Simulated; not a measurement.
# Si3CuHf2, r2SCANh: a self-consistent calculation at fixed positions

Program: an electronic-structure code (development build), plane waves with its own PAW datasets. The cell is a known structure type with other elements put in, at an estimated volume. It was generated, and needn't be a real material.

## Input

Lengths are in Å, energies in eV and positions fractional. Keys for the starting density, mixing and convergence are left out.

```yaml
crystal:
  lattice:
    - [3.500637, 0.0, 0.0]
    - [0.0, 3.500637, 0.0]
    - [0.0, 0.0, 7.672104]
  atoms:
    - { symbol: Si, position: [0.5, 0.5, 0.0] }
    - { symbol: Cu, position: [0.0, 0.0, 0.0] }
    - { symbol: Hf, position: [0.0, 0.5, 0.734] }
    - { symbol: Hf, position: [0.5, 0.0, 0.266] }
    - { symbol: Si, position: [0.0, 0.5, 0.382] }
    - { symbol: Si, position: [0.5, 0.0, 0.618] }
kpoints:
  mp_grid: { grid: [3, 3, 2], shift: [0, 0, 0] }
magnetization:
  spin_polarized: false
scf:
  occupations: { method: gaussian, width: 0.0211 }
hamiltonian:
  pseudopotentials: { kind: paw }
  xc: r2scanh
basis:
  ecutwfc: 500
```

## Result

The hybrid ran on the mesh above. Its free energy and density were then corrected to a 5×5×3 mesh, by adding the change that an r2SCAN run showed between the two meshes.

- Free energy: -40009.2228 eV per cell, -6668.2038 eV per atom (its zero depends on the PAW datasets)
- Valence electrons: 83
- k-points at the start of the run: 6
- Spin: not polarised

Electrons near each atom are the smooth valence density's integral over a sphere (radii in Å: Si 1.40, Cu 1.40, Hf 1.40). The spheres may overlap, only waves up to 11 Å⁻¹ are summed, and the values aren't ionic charges.

| Atom | Electrons |
|---|---|
| Si 1 | 3.70 |
| Cu 2 | 18.96 |
| Hf 3 | 24.27 |
| Hf 4 | 24.27 |
| Si 5 | 3.58 |
| Si 6 | 3.58 |

Long-wave Fourier components of the smooth valence density, as its integral over the cell times exp(-iG·r), in electrons:

| h k l | d, Å | Re | Im |
|---|---|---|---|
| 0 0 1 | 7.672 | 11.7 | 0.00 |
| 0 0 2 | 3.836 | -21.1 | 0.00 |
| 0 1 0 | 3.501 | 13.9 | 0.00 |
| 1 0 0 | 3.501 | 13.9 | 0.00 |
| 0 1 1 | 3.185 | 13.6 | -34.2 |
| 0 1 -1 | 3.185 | 13.6 | 34.2 |
| 1 0 1 | 3.185 | 13.6 | 34.2 |
| 1 0 -1 | 3.185 | 13.6 | -34.2 |
| 0 1 2 | 2.586 | 12.9 | 4.97 |
| 0 1 -2 | 2.586 | 12.9 | -4.97 |
| 1 0 2 | 2.586 | 12.9 | -4.97 |
| 1 0 -2 | 2.586 | 12.9 | 4.97 |
| 0 0 3 | 2.557 | 24.1 | 0.00 |
| 1 1 0 | 2.475 | -17.2 | 0.00 |

This state isn't known to be the ground state.
